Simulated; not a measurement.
# Br8Na2Ti3, PBE: a self-consistent calculation at fixed positions

Program: an electronic-structure code (development build), plane waves with its own PAW datasets. The cell is a known structure type with other elements put in, then strained and with its atoms displaced. It was generated, and needn't be a real material.

## Input

Lengths are in Å, energies in eV and positions fractional. Keys for the starting density, mixing and convergence are left out.

```yaml
crystal:
  lattice:
    - [3.891609, 6.876402, -0.065847]
    - [-3.991923, 6.934317, -0.090418]
    - [0.055168, -4.68336, 6.998822]
  atoms:
    - { symbol: Br, position: [0.100205, 0.586794, 0.829127] }
    - { symbol: Br, position: [0.118534, 0.093132, 0.788277] }
    - { symbol: Br, position: [0.572435, 0.129015, 0.826949] }
    - { symbol: Br, position: [0.907565, 0.409234, 0.228226] }
    - { symbol: Br, position: [0.443206, 0.884717, 0.280521] }
    - { symbol: Br, position: [0.910588, 0.917114, 0.280076] }
    - { symbol: Na, position: [0.108918, 0.169544, 0.422677] }
    - { symbol: Na, position: [0.827027, 0.847884, 0.526592] }
    - { symbol: Br, position: [0.352548, 0.383199, 0.216976] }
    - { symbol: Br, position: [0.579214, 0.539238, 0.744418] }
    - { symbol: Ti, position: [0.493953, 0.480453, 3.0e-06] }
    - { symbol: Ti, position: [0.031121, 0.505345, 0.005501] }
    - { symbol: Ti, position: [0.500726, 0.968101, 0.978225] }
kpoints:
  mp_grid: { grid: [3, 3, 3], shift: [0.5, 0.5, 0.0] }
magnetization:
  spin_polarized: false
scf:
  occupations: { method: fermi_dirac }
  lower_state_search: "off"
hamiltonian:
  pseudopotentials: { kind: paw }
  xc: pbe
basis:
  ecutwfc: 420
```

## Result

- Free energy: -32748.9340 eV per cell, -2519.1488 eV per atom (its zero depends on the PAW datasets)
- Energy extrapolated to zero smearing: -32748.6482 eV per cell
- Valence electrons: 110
- k-points at the start of the run: 14
- Spin: not polarised

Electrons near each atom are the smooth valence density's integral over a sphere (radii in Å: Br 1.40, Na 1.40, Ti 1.40). The spheres may overlap, only waves up to 11 Å⁻¹ are summed, and the values aren't ionic charges.

| Atom | Electrons |
|---|---|
| Br 1 | 6.29 |
| Br 2 | 6.14 |
| Br 3 | 6.24 |
| Br 4 | 6.13 |
| Br 5 | 6.11 |
| Br 6 | 6.11 |
| Na 7 | 8.35 |
| Na 8 | 8.24 |
| Br 9 | 6.20 |
| Br 10 | 6.03 |
| Ti 11 | 10.77 |
| Ti 12 | 11.01 |
| Ti 13 | 10.60 |

Long-wave Fourier components of the smooth valence density, as its integral over the cell times exp(-iG·r), in electrons:

| h k l | d, Å | Re | Im |
|---|---|---|---|
| 0 0 1 | 6.945 | 23.0 | -2.73 |
| 1 1 -1 | 6.598 | -2.87 | 2.39 |
| 0 1 0 | 6.508 | -3.48 | -2.60 |
| 1 0 0 | 6.456 | -1.08 | -2.76 |
| 0 1 -1 | 5.790 | -18.5 | -1.69 |
| 1 0 -1 | 5.712 | -16.0 | -0.63 |
| 1 1 0 | 5.695 | -15.9 | 2.82 |
| 1 1 -2 | 4.204 | -16.9 | 9.59 |
| 1 0 1 | 4.124 | -18.6 | -11.6 |
| 0 1 1 | 4.122 | -20.6 | -3.30 |
| 1 2 -1 | 4.000 | 4.80 | -3.36 |
| 2 1 -1 | 3.950 | 5.32 | 8.70 |
| 1 -1 0 | 3.941 | 5.91 | 5.77 |
| 0 1 -2 | 3.592 | -6.69 | -5.22 |

This state isn't known to be the ground state.
